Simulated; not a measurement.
# Sr2MoFeF6, PBE: a self-consistent calculation at fixed positions

Program: an electronic-structure code (development build), plane waves with its own PAW datasets. The cell is a known structure type with other elements put in, then strained and with its atoms displaced. It was generated, and needn't be a real material.

## Input

Lengths are in Å, energies in eV and positions fractional. Keys for the starting density, mixing and convergence are left out.

```yaml
crystal:
  lattice:
    - [0.076334, 5.761106, -0.104981]
    - [6.077286, 0.076334, 0.101739]
    - [3.004629, 2.993201, -4.271529]
  atoms:
    - { symbol: Sr, position: [0.743735, 0.254846, 0.499442] }
    - { symbol: Sr, position: [0.249022, 0.760454, 0.490307] }
    - { symbol: Mo, position: [0.502686, 0.493509, 0.992727] }
    - { symbol: Fe, position: [0.002392, 0.99899, 0.994815] }
    - { symbol: F, position: [0.242357, 0.241096, 0.520323] }
    - { symbol: F, position: [0.762654, 0.758095, 0.472541] }
    - { symbol: F, position: [0.252282, 0.256006, 0.990553] }
    - { symbol: F, position: [0.247462, 0.750253, 0.00051] }
    - { symbol: F, position: [0.746192, 0.757801, 0.998754] }
    - { symbol: F, position: [0.742855, 0.24732, 0.003061] }
kpoints:
  mp_grid: { grid: [4, 4, 4], shift: [0.5, 0.0, 0.5] }
magnetization:
  spin_polarized: false
scf:
  occupations: { method: fermi_dirac }
  lower_state_search: "off"
hamiltonian:
  pseudopotentials: { kind: paw }
  xc: pbe
basis:
  ecutwfc: 420
```

## Result

- Free energy: -21376.2051 eV per cell, -2137.6205 eV per atom (its zero depends on the PAW datasets)
- Energy extrapolated to zero smearing: -21375.9540 eV per cell
- Valence electrons: 92
- k-points at the start of the run: 32
- Spin: not polarised

Electrons near each atom are the smooth valence density's integral over a sphere (radii in Å: Sr 1.40, Mo 1.40, Fe 1.40, F 0.96). The spheres may overlap, only waves up to 11 Å⁻¹ are summed, and the values aren't ionic charges.

| Atom | Electrons |
|---|---|
| Sr 1 | 7.94 |
| Sr 2 | 7.94 |
| Mo 3 | 12.87 |
| Fe 4 | 15.79 |
| F 5 | 6.70 |
| F 6 | 6.71 |
| F 7 | 6.72 |
| F 8 | 6.72 |
| F 9 | 6.71 |
| F 10 | 6.74 |

Long-wave Fourier components of the smooth valence density, as its integral over the cell times exp(-iG·r), in electrons:

| h k l | d, Å | Re | Im |
|---|---|---|---|
| 0 1 0 | 5.030 | 3.98 | -0.36 |
| 0 1 1 | 4.869 | 4.76 | -0.37 |
| 1 0 1 | 4.855 | 3.85 | -0.07 |
| 1 0 0 | 4.694 | 3.16 | -0.04 |
| 0 0 1 | 4.266 | 23.4 | 0.50 |
| 1 1 1 | 4.235 | 23.3 | 1.44 |
| 1 -1 0 | 4.123 | 23.3 | -1.67 |
| 1 -1 1 | 3.041 | 18.0 | 1.74 |
| 0 2 1 | 3.037 | 17.9 | 1.78 |
| 1 1 2 | 3.010 | 17.8 | 1.43 |
| 1 1 0 | 3.001 | 17.6 | 0.83 |
| 1 -1 -1 | 2.894 | 16.9 | -0.82 |
| 2 0 1 | 2.878 | 16.7 | -0.30 |
| 0 1 -1 | 2.610 | 1.52 | -0.14 |

This state isn't known to be the ground state.
